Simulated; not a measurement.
# Fe4C4O12, PBE +U: a self-consistent calculation at fixed positions

Program: an electronic-structure code (development build), plane waves with its own PAW datasets. The cell matches entry 9015604 of the Crystallography Open Database, at 1.013 times its volume per atom.

## Input

Lengths are in Å, energies in eV and positions fractional. Keys for the starting density, mixing and convergence are left out.

```yaml
crystal:
  lattice:
    - [0.0, 2.62226268, 8.97063756]
    - [-2.27094198, -1.31113134, 8.97063756]
    - [2.27094198, -1.31113134, 8.97063756]
  atoms:
    - { symbol: Fe, position: [0.0, 0.0, 0.0], spin: 4.0 }
    - { symbol: Fe, position: [0.5, 0.5, 0.5], spin: 4.0 }
    - { symbol: Fe, position: [0.25, 0.25, 0.25], spin: -4.0 }
    - { symbol: Fe, position: [0.75, 0.75, 0.75], spin: -4.0 }
    - { symbol: C, position: [0.125, 0.125, 0.125], spin: 0.0 }
    - { symbol: C, position: [0.625, 0.625, 0.625], spin: 0.0 }
    - { symbol: C, position: [0.375, 0.375, 0.375], spin: 0.0 }
    - { symbol: C, position: [0.875, 0.875, 0.875], spin: 0.0 }
    - { symbol: O, position: [0.125, 0.845, 0.405], spin: 0.0 }
    - { symbol: O, position: [0.625, 0.345, 0.905], spin: 0.0 }
    - { symbol: O, position: [0.405, 0.125, 0.845], spin: 0.0 }
    - { symbol: O, position: [0.905, 0.625, 0.345], spin: 0.0 }
    - { symbol: O, position: [0.345, 0.905, 0.625], spin: 0.0 }
    - { symbol: O, position: [0.845, 0.405, 0.125], spin: 0.0 }
    - { symbol: O, position: [0.375, 0.655, 0.095], spin: 0.0 }
    - { symbol: O, position: [0.875, 0.155, 0.595], spin: 0.0 }
    - { symbol: O, position: [0.095, 0.375, 0.655], spin: 0.0 }
    - { symbol: O, position: [0.595, 0.875, 0.155], spin: 0.0 }
    - { symbol: O, position: [0.155, 0.595, 0.875], spin: 0.0 }
    - { symbol: O, position: [0.655, 0.095, 0.375], spin: 0.0 }
kpoints:
  mp_grid: { grid: [5, 5, 5], shift: [0.0, 0.0, 0.0] }
magnetization:
  spin_polarized: true
scf:
  occupations: { method: fermi_dirac, width: 0.015 }
hamiltonian:
  pseudopotentials: { kind: paw }
  xc: pbe
  hubbard:
    projectors: all-electron-ortho-atomic
    sites: [{ species: Fe, l: d, u_eff: 6.87 }]
basis:
  ecutwfc: 420
```

## Result

- Free energy: -25719.7257 eV per cell, -1285.9863 eV per atom (its zero depends on the PAW datasets)
- Energy extrapolated to zero smearing: -25719.7257 eV per cell
- Valence electrons: 152
- k-points at the start of the run: 63 (the crystal's symmetry wasn't imposed)
- Spin: collinear
- Total spin moment of the cell: about 0.0 μB

Electrons near each atom are the smooth valence density's integral over a sphere (radii in Å: Fe 1.40, C 1.06, O 0.95). The spheres may overlap, only waves up to 11 Å⁻¹ are summed, and the values aren't ionic charges. The spin moments are the program's own, from other spheres that don't overlap.

| Atom | Electrons | Spin moment, μB |
|---|---|---|
| Fe 1 | 16.09 | 3.37 |
| Fe 2 | 16.09 | 3.37 |
| Fe 3 | 16.09 | -3.37 |
| Fe 4 | 16.09 | -3.37 |
| C 5 | 6.17 | 0.00 |
| C 6 | 6.17 | 0.00 |
| C 7 | 6.17 | 0.00 |
| C 8 | 6.17 | 0.00 |
| O 9 | 6.10 | 0.00 |
| O 10 | 6.10 | 0.00 |
| O 11 | 6.10 | 0.00 |
| O 12 | 6.10 | 0.00 |
| O 13 | 6.10 | 0.00 |
| O 14 | 6.10 | 0.00 |
| O 15 | 6.10 | 0.00 |
| O 16 | 6.10 | 0.00 |
| O 17 | 6.10 | 0.00 |
| O 18 | 6.10 | 0.00 |
| O 19 | 6.10 | 0.00 |
| O 20 | 6.10 | 0.00 |

Long-wave Fourier components of the smooth valence density, as its integral over the cell times exp(-iG·r), in electrons:

| h k l | d, Å | Re | Im |
|---|---|---|---|
| 0 0 1 | 3.892 | 0.00 | 0.02 |
| 0 1 0 | 3.892 | 0.00 | -0.03 |
| 0 1 1 | 3.775 | -0.03 | 0.00 |
| 1 0 1 | 3.775 | 0.07 | 0.00 |
| 1 1 0 | 3.775 | -0.03 | 0.00 |
| 2 1 1 | 3.396 | 27.0 | 0.00 |
| 1 1 2 | 3.396 | 27.2 | 0.00 |
| 1 2 1 | 3.396 | 27.1 | 0.00 |
| 1 2 2 | 3.176 | 0.00 | 0.05 |
| 2 1 2 | 3.176 | 0.00 | 0.04 |
| 2 2 1 | 3.176 | 0.00 | -0.09 |
| 3 2 2 | 2.749 | 0.00 | 0.03 |
| 2 2 3 | 2.749 | 0.00 | -0.14 |
| 2 3 2 | 2.749 | 0.00 | 0.12 |

This state isn't known to be the ground state.
